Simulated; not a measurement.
# Cu3S4, r2SCAN: a self-consistent calculation at fixed positions

Program: an electronic-structure code (development build), plane waves with its own PAW datasets. The cell is a known structure type with other elements put in, at an estimated volume. It was generated, and needn't be a real material.

## Input

Lengths are in Å, energies in eV and positions fractional. Keys for the starting density, mixing and convergence are left out.

```yaml
crystal:
  lattice:
    - [3.51314597, 0.0, 0.0]
    - [-1.75657298, 3.04247591, 0.0]
    - [-1.75657298, 1.0141553, 11.64299134]
  atoms:
    - { symbol: Cu, position: [0.5, 0.5, 0.5], spin: 1.0 }
    - { symbol: Cu, position: [0.4171, 0.5829, 0.2513], spin: -1.0 }
    - { symbol: Cu, position: [0.5829, 0.4171, 0.7487], spin: 1.0 }
    - { symbol: S, position: [0.2888, 0.7112, 0.8664], spin: 0.0 }
    - { symbol: S, position: [0.7112, 0.2888, 0.1336], spin: 0.0 }
    - { symbol: S, position: [0.127, 0.873, 0.381], spin: 0.0 }
    - { symbol: S, position: [0.873, 0.127, 0.619], spin: 0.0 }
kpoints:
  mp_grid: { grid: [6, 6, 2], shift: [0.0, 0.0, 0.5] }
magnetization:
  spin_polarized: true
scf:
  occupations: { method: fermi_dirac }
hamiltonian:
  pseudopotentials: { kind: paw }
  xc: r2scan
basis:
  ecutwfc: 500
```

## Result

- Free energy: -23516.4167 eV per cell, -3359.4881 eV per atom (its zero depends on the PAW datasets)
- Energy extrapolated to zero smearing: -23516.3378 eV per cell
- Valence electrons: 81
- k-points at the start of the run: 21
- Spin: collinear
- Total spin moment of the cell: about 0.0 μB

Electrons near each atom are the smooth valence density's integral over a sphere (radii in Å: Cu 1.40, S 1.32). The spheres may overlap, only waves up to 11 Å⁻¹ are summed, and the values aren't ionic charges. The spin moments are the program's own, from other spheres that don't overlap.

| Atom | Electrons | Spin moment, μB |
|---|---|---|
| Cu 1 | 18.50 | 0.00 |
| Cu 2 | 18.42 | -0.31 |
| Cu 3 | 18.42 | 0.31 |
| S 4 | 5.06 | 0.37 |
| S 5 | 5.06 | -0.37 |
| S 6 | 5.35 | -0.11 |
| S 7 | 5.35 | 0.11 |

Long-wave Fourier components of the smooth valence density, as its integral over the cell times exp(-iG·r), in electrons:

| h k l | d, Å | Re | Im |
|---|---|---|---|
| 0 0 1 | 11.643 | -19.6 | 0.00 |
| 0 0 2 | 5.822 | -17.7 | 0.00 |
| 0 0 3 | 3.881 | -16.5 | 0.00 |
| 0 1 0 | 3.031 | -37.4 | 0.00 |
| 1 0 0 | 3.031 | -37.4 | 0.00 |
| 1 -1 -1 | 3.031 | -37.4 | 0.00 |
| 1 0 -1 | 2.997 | 24.5 | 0.00 |
| 0 1 1 | 2.997 | 24.5 | 0.00 |
| 1 -1 0 | 2.997 | 24.5 | 0.00 |
| 0 0 4 | 2.911 | 33.4 | 0.00 |
| 0 1 -1 | 2.873 | -1.83 | 0.00 |
| 1 0 1 | 2.873 | -1.83 | 0.00 |
| 1 -1 -2 | 2.873 | -1.83 | 0.00 |
| 1 0 -2 | 2.789 | 2.89 | 0.00 |

This state isn't known to be the ground state.
